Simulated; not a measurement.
# Ce2IDyO4, LDA +U: a self-consistent calculation at fixed positions

Program: an electronic-structure code (development build), plane waves with its own PAW datasets. The cell is a known structure type with other elements put in, at an estimated volume. It was generated, and needn't be a real material.

## Input

Lengths are in Å, energies in eV and positions fractional. Keys for the starting density, mixing and convergence are left out.

```yaml
crystal:
  lattice:
    - [3.91724, 0.0, 0.0]
    - [0.0, 3.91724, 0.0]
    - [0.0, 0.0, 9.589762]
  atoms:
    - { symbol: Ce, position: [0.5, 0.5, 0.7409], spin: 1.0 }
    - { symbol: Ce, position: [0.5, 0.5, 0.2591], spin: -1.0 }
    - { symbol: I, position: [0.0, 0.0, 0.5] }
    - { symbol: Dy, position: [0.0, 0.0, 0.0], spin: 5.0 }
    - { symbol: O, position: [0.5, 0.0, 0.857] }
    - { symbol: O, position: [0.0, 0.5, 0.857] }
    - { symbol: O, position: [0.5, 0.0, 0.143] }
    - { symbol: O, position: [0.0, 0.5, 0.143] }
kpoints:
  mp_grid: { grid: [5, 5, 2], shift: [0.5, 0.5, 0.0] }
magnetization:
  spin_polarized: true
scf:
  occupations: { method: fermi_dirac }
hamiltonian:
  pseudopotentials: { kind: paw }
  xc: lda
  hubbard:
    projectors: all-electron-ortho-atomic
    sites:
      - { species: Ce, l: f, u_eff: 3.26 }
      - { species: Dy, l: f, u_eff: 7.23 }
    double_counting: amf
basis:
  ecutwfc: 420
```

## Result

- Free energy: -32786.2689 eV per cell, -4098.2836 eV per atom (its zero depends on the PAW datasets)
- Energy extrapolated to zero smearing: -32786.2688 eV per cell
- Valence electrons: 85
- k-points at the start of the run: 26 (the crystal's symmetry wasn't imposed)
- Spin: collinear
- Total spin moment of the cell: about 1.0 μB

Electrons near each atom are the smooth valence density's integral over a sphere (radii in Å: Ce 1.40, I 1.40, Dy 1.40, O 0.95). The spheres may overlap, only waves up to 11 Å⁻¹ are summed, and the values aren't ionic charges. The spin moments are the program's own, from other spheres that don't overlap.

| Atom | Electrons | Spin moment, μB |
|---|---|---|
| Ce 1 | 9.58 | 0.87 |
| Ce 2 | 9.58 | -0.87 |
| I 3 | 15.15 | 0.00 |
| Dy 4 | 17.78 | 0.98 |
| O 5 | 5.70 | 0.00 |
| O 6 | 5.70 | -0.01 |
| O 7 | 5.70 | 0.00 |
| O 8 | 5.70 | 0.01 |

Long-wave Fourier components of the smooth valence density, as its integral over the cell times exp(-iG·r), in electrons:

| h k l | d, Å | Re | Im |
|---|---|---|---|
| 0 0 1 | 9.590 | 16.3 | 0.00 |
| 0 0 2 | 4.795 | 8.81 | 0.00 |
| 0 1 0 | 3.917 | 13.7 | 0.00 |
| 1 0 0 | 3.917 | 13.7 | 0.00 |
| 0 1 1 | 3.626 | 3.12 | 0.00 |
| 0 1 -1 | 3.626 | 3.12 | 0.00 |
| 1 0 1 | 3.626 | 3.11 | 0.00 |
| 1 0 -1 | 3.626 | 3.11 | 0.00 |
| 0 0 3 | 3.197 | -13.0 | 0.00 |
| 0 1 2 | 3.034 | 32.4 | 0.00 |
| 0 1 -2 | 3.034 | 32.4 | 0.00 |
| 1 0 2 | 3.034 | 32.4 | 0.00 |
| 1 0 -2 | 3.034 | 32.4 | 0.00 |
| 1 1 0 | 2.770 | 12.1 | 0.00 |

This state isn't known to be the ground state. An open f shell has many self-consistent states, and a run often ends in a higher one.
